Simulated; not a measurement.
# O2Se2La2Cu2, a composed functional: a self-consistent calculation at fixed positions

Program: an electronic-structure code (development build), plane waves with its own PAW datasets. The cell is a known structure type with other elements put in, at an estimated volume. It was generated, and needn't be a real material.

## Input

Lengths are in Å, energies in eV and positions fractional. Keys for the starting density, mixing and convergence are left out.

```yaml
crystal:
  lattice:
    - [4.090235, 0.0, 0.0]
    - [0.0, 4.090235, 0.0]
    - [0.0, 0.0, 8.717745]
  atoms:
    - { symbol: O, position: [0.25, 0.75, 0.0] }
    - { symbol: O, position: [0.75, 0.25, 0.0] }
    - { symbol: Se, position: [0.25, 0.25, 0.661] }
    - { symbol: Se, position: [0.75, 0.75, 0.339] }
    - { symbol: La, position: [0.25, 0.25, 0.1478] }
    - { symbol: La, position: [0.75, 0.75, 0.8522] }
    - { symbol: Cu, position: [0.25, 0.75, 0.5] }
    - { symbol: Cu, position: [0.75, 0.25, 0.5] }
kpoints:
  mp_grid: { grid: [5, 5, 2], shift: [0.5, 0.5, 0.5] }
magnetization:
  spin_polarized: false
scf:
  occupations: { method: fermi_dirac }
  lower_state_search: "off"
hamiltonian:
  pseudopotentials: { kind: paw }
  xc: { exchange: r2scan, correlation: pbe }
basis:
  ecutwfc: 500
```

## Result

- Free energy: -37894.5722 eV per cell, -4736.8215 eV per atom (its zero depends on the PAW datasets)
- Energy extrapolated to zero smearing: -37894.5722 eV per cell
- Valence electrons: 104
- k-points at the start of the run: 6
- Spin: not polarised

Electrons near each atom are the smooth valence density's integral over a sphere (radii in Å: O 0.95, Se 1.40, La 1.40, Cu 1.40). The spheres may overlap, only waves up to 11 Å⁻¹ are summed, and the values aren't ionic charges.

| Atom | Electrons |
|---|---|
| O 1 | 5.74 |
| O 2 | 5.74 |
| Se 3 | 15.23 |
| Se 4 | 15.23 |
| La 5 | 8.23 |
| La 6 | 8.23 |
| Cu 7 | 18.54 |
| Cu 8 | 18.54 |

Long-wave Fourier components of the smooth valence density, as its integral over the cell times exp(-iG·r), in electrons:

| h k l | d, Å | Re | Im |
|---|---|---|---|
| 0 0 1 | 8.718 | -29.6 | 0.00 |
| 0 0 2 | 4.359 | 28.9 | 0.00 |
| 0 1 1 | 3.703 | 12.3 | 0.00 |
| 0 1 -1 | 3.703 | -12.3 | 0.00 |
| 1 0 1 | 3.703 | 12.3 | 0.00 |
| 1 0 -1 | 3.703 | -12.3 | 0.00 |
| 0 1 2 | 2.983 | -27.2 | 0.00 |
| 0 1 -2 | 2.983 | 27.2 | 0.00 |
| 1 0 2 | 2.983 | -27.2 | 0.00 |
| 1 0 -2 | 2.983 | 27.2 | 0.00 |
| 0 0 3 | 2.906 | -5.67 | 0.00 |
| 1 1 0 | 2.892 | 8.89 | 0.00 |
| 1 -1 0 | 2.892 | -8.89 | 0.00 |
| 1 1 1 | 2.745 | -12.6 | 0.00 |

This state isn't known to be the ground state.
